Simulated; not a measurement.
# ZrBaO3, PBE: a self-consistent calculation at fixed positions

Program: an electronic-structure code (development build), plane waves with its own PAW datasets. The cell is strained, with displaced atoms. It was generated, and needn't be a real material.

## Input

Lengths are in Å, energies in eV and positions fractional. Keys for the starting density, mixing and convergence are left out.

```yaml
crystal:
  lattice:
    - [4.119492, -0.058371, -0.044987]
    - [-0.058371, 4.063694, -0.066024]
    - [-0.044987, -0.066024, 4.349576]
  atoms:
    - { symbol: Zr, position: [0.007582, 0.986044, 0.993866] }
    - { symbol: Ba, position: [0.497301, 0.49013, 0.485364] }
    - { symbol: O, position: [0.502163, 0.002397, 0.009683] }
    - { symbol: O, position: [0.98083, 0.504131, 0.996377] }
    - { symbol: O, position: [0.008753, 0.008387, 0.496984] }
kpoints:
  mp_grid: { grid: [5, 5, 4], shift: [0.5, 0.5, 0.0] }
magnetization:
  spin_polarized: false
scf:
  occupations: { method: fermi_dirac }
  lower_state_search: "off"
hamiltonian:
  pseudopotentials: { kind: paw }
  xc: pbe
basis:
  ecutwfc: 420
```

## Result

- Free energy: -11844.4105 eV per cell, -2368.8821 eV per atom (its zero depends on the PAW datasets)
- Energy extrapolated to zero smearing: -11844.4105 eV per cell
- Valence electrons: 40
- k-points at the start of the run: 51
- Spin: not polarised

Electrons near each atom are the smooth valence density's integral over a sphere (radii in Å: Zr 1.40, Ba 1.40, O 0.95). The spheres may overlap, only waves up to 11 Å⁻¹ are summed, and the values aren't ionic charges.

| Atom | Electrons |
|---|---|
| Zr 1 | 10.57 |
| Ba 2 | 7.39 |
| O 3 | 5.75 |
| O 4 | 5.78 |
| O 5 | 5.69 |

Long-wave Fourier components of the smooth valence density, as its integral over the cell times exp(-iG·r), in electrons:

| h k l | d, Å | Re | Im |
|---|---|---|---|
| 0 0 1 | 4.347 | 7.77 | -0.53 |
| 1 0 0 | 4.117 | 7.64 | -0.05 |
| 0 1 0 | 4.061 | 7.65 | 0.13 |
| 1 0 -1 | 3.023 | 4.78 | -0.21 |
| 0 1 -1 | 3.016 | 4.79 | 0.96 |
| 1 0 1 | 2.957 | 4.56 | 1.46 |
| 1 -1 0 | 2.934 | 4.51 | -1.61 |
| 0 1 1 | 2.921 | 4.40 | 1.05 |
| 1 1 0 | 2.850 | 4.22 | -0.30 |
| 1 -1 1 | 2.440 | -9.18 | -1.03 |
| 1 1 -1 | 2.426 | -9.11 | 0.12 |
| 1 -1 -1 | 2.424 | -9.15 | -1.14 |
| 1 1 1 | 2.344 | -8.65 | 0.25 |
| 0 0 2 | 2.174 | 15.4 | 0.41 |

This state isn't known to be the ground state.
